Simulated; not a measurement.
# KO2Pr, PBE: a self-consistent calculation at fixed positions

Program: an electronic-structure code (development build), plane waves with its own PAW datasets. The cell is a slab in vacuum. It was generated, and needn't be a real material.

## Input

Lengths are in Å, energies in eV and positions fractional. Keys for the starting density, mixing and convergence are left out.

```yaml
crystal:
  lattice:
    - [3.671322, 0.0, 0.0]
    - [-1.842311, 6.35934, 0.0]
    - [0.0, 0.0, 19.02193708]
  atoms:
    - { symbol: K, position: [0.159408, 0.990535, 0.4784228] }
    - { symbol: O, position: [0.496851, 0.649691, 0.51556155] }
    - { symbol: O, position: [0.827709, 0.286141, 0.44685249] }
    - { symbol: Pr, position: [0.898947, 0.401546, 0.55314751] }
kpoints:
  mp_grid: { grid: [5, 3, 1], shift: [0.5, 0.5, 0.0] }
magnetization:
  spin_polarized: true
scf:
  occupations: { method: gaussian, width: 0.1267 }
hamiltonian:
  pseudopotentials: { kind: paw }
  xc: pbe
efield:
  axis: 3
  dipole_correction: true
  amplitude: 0.12
basis:
  ecutwfc: 420
```

## Result

- Free energy: -9607.8177 eV per cell, -2401.9544 eV per atom (its zero depends on the PAW datasets)
- Energy extrapolated to zero smearing: -9607.8044 eV per cell
- Valence electrons: 34
- k-points at the start of the run: 8
- Spin: collinear
- Total spin moment of the cell: about 2.0 μB

Electrons near each atom are the smooth valence density's integral over a sphere (radii in Å: K 1.40, O 0.95, Pr 1.40). The spheres may overlap, only waves up to 11 Å⁻¹ are summed, and the values aren't ionic charges. The spin moments are the program's own, from other spheres that don't overlap.

| Atom | Electrons | Spin moment, μB |
|---|---|---|
| K 1 | 7.85 | 0.01 |
| O 2 | 5.45 | -0.12 |
| O 3 | 5.49 | -0.18 |
| Pr 4 | 10.53 | 1.81 |

Long-wave Fourier components of the smooth valence density, as the integral over the cell of the density times exp(-iG·r), in electrons:

| h k l | d, Å | Re | Im |
|---|---|---|---|
| 0 0 1 | 19.022 | -32.3 | 1.42 |
| 0 0 2 | 9.511 | 27.7 | -2.31 |
| 0 1 0 | 6.359 | -5.75 | -6.48 |
| 0 0 3 | 6.341 | -21.3 | 2.43 |
| 0 1 1 | 6.031 | 4.70 | 2.21 |
| 0 1 -1 | 6.031 | 5.61 | 9.26 |
| 0 1 2 | 5.287 | -2.57 | 2.71 |
| 0 1 -2 | 5.287 | -4.53 | -10.2 |
| 0 0 4 | 4.755 | 14.4 | -1.89 |
| 0 1 3 | 4.490 | -0.19 | -7.38 |
| 0 1 -3 | 4.490 | 2.95 | 9.30 |
| 0 1 4 | 3.808 | 2.95 | 11.0 |
| 0 1 -4 | 3.808 | -1.34 | -7.17 |
| 0 0 5 | 3.804 | -8.07 | 0.97 |

This state isn't known to be the ground state. An open f shell has many self-consistent states, and a run often ends in a higher one.
